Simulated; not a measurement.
# Sb4Hf, revPBE0: a self-consistent calculation at fixed positions

Program: an electronic-structure code (development build), plane waves with its own PAW datasets. The system is an isolated atom, molecule or cluster in a periodic box.

## Input

Lengths are in Å, energies in eV and positions fractional. Keys for the starting density, mixing and convergence are left out.

```yaml
crystal:
  lattice:
    - [15.852587, 0.0, 0.0]
    - [0.0, 15.852587, 0.0]
    - [0.0, 0.0, 15.852587]
  atoms:
    - { symbol: Sb, position: [0.376563536, 0.376563536, 0.437237695] }
    - { symbol: Sb, position: [0.376563536, 0.623436464, 0.437237695] }
    - { symbol: Hf, position: [0.5, 0.5, 0.5] }
    - { symbol: Sb, position: [0.623436464, 0.376563536, 0.437237695] }
    - { symbol: Sb, position: [0.623436464, 0.623436464, 0.437237695] }
kpoints:
  mp_grid: { grid: [1, 1, 1], shift: [0, 0, 0] }
magnetization:
  spin_polarized: false
scf:
  occupations: { method: fermi_dirac, width: 0.0124 }
hamiltonian:
  pseudopotentials: { kind: paw }
  xc: revpbe0
basis:
  ecutwfc: 420
```

## Result

- Free energy: -41688.9416 eV per cell, -8337.7883 eV per atom (its zero depends on the PAW datasets)
- Valence electrons: 86
- k-points at the start of the run: 1
- Spin: not polarised

Electrons near each atom are the smooth valence density's integral over a sphere (radii in Å: Sb 1.40, Hf 1.40). The spheres may overlap, only waves up to 11 Å⁻¹ are summed, and the values aren't ionic charges.

| Atom | Electrons |
|---|---|
| Sb 1 | 12.85 |
| Sb 2 | 12.85 |
| Hf 3 | 23.64 |
| Sb 4 | 12.85 |
| Sb 5 | 12.85 |

Long-wave Fourier components of the smooth valence density, as its integral over the cell times exp(-iG·r), in electrons:

| h k l | d, Å | Re | Im |
|---|---|---|---|
| 0 0 1 | 15.853 | -79.5 | -22.6 |
| 0 1 0 | 15.853 | -67.3 | 0.00 |
| 1 0 0 | 15.853 | -67.3 | 0.00 |
| 0 1 1 | 11.210 | 62.7 | 15.8 |
| 0 1 -1 | 11.210 | 62.7 | -15.8 |
| 1 0 1 | 11.210 | 62.7 | 15.8 |
| 1 0 -1 | 11.210 | 62.7 | -15.8 |
| 1 1 0 | 11.210 | 54.2 | 0.00 |
| 1 -1 0 | 11.210 | 54.2 | 0.00 |
| 1 1 1 | 9.152 | -50.9 | -11.1 |
| 1 1 -1 | 9.152 | -50.9 | 11.1 |
| 1 -1 1 | 9.152 | -50.9 | -11.1 |
| 1 -1 -1 | 9.152 | -50.9 | 11.1 |
| 0 0 2 | 7.926 | 62.5 | 38.7 |

This state isn't known to be the ground state.
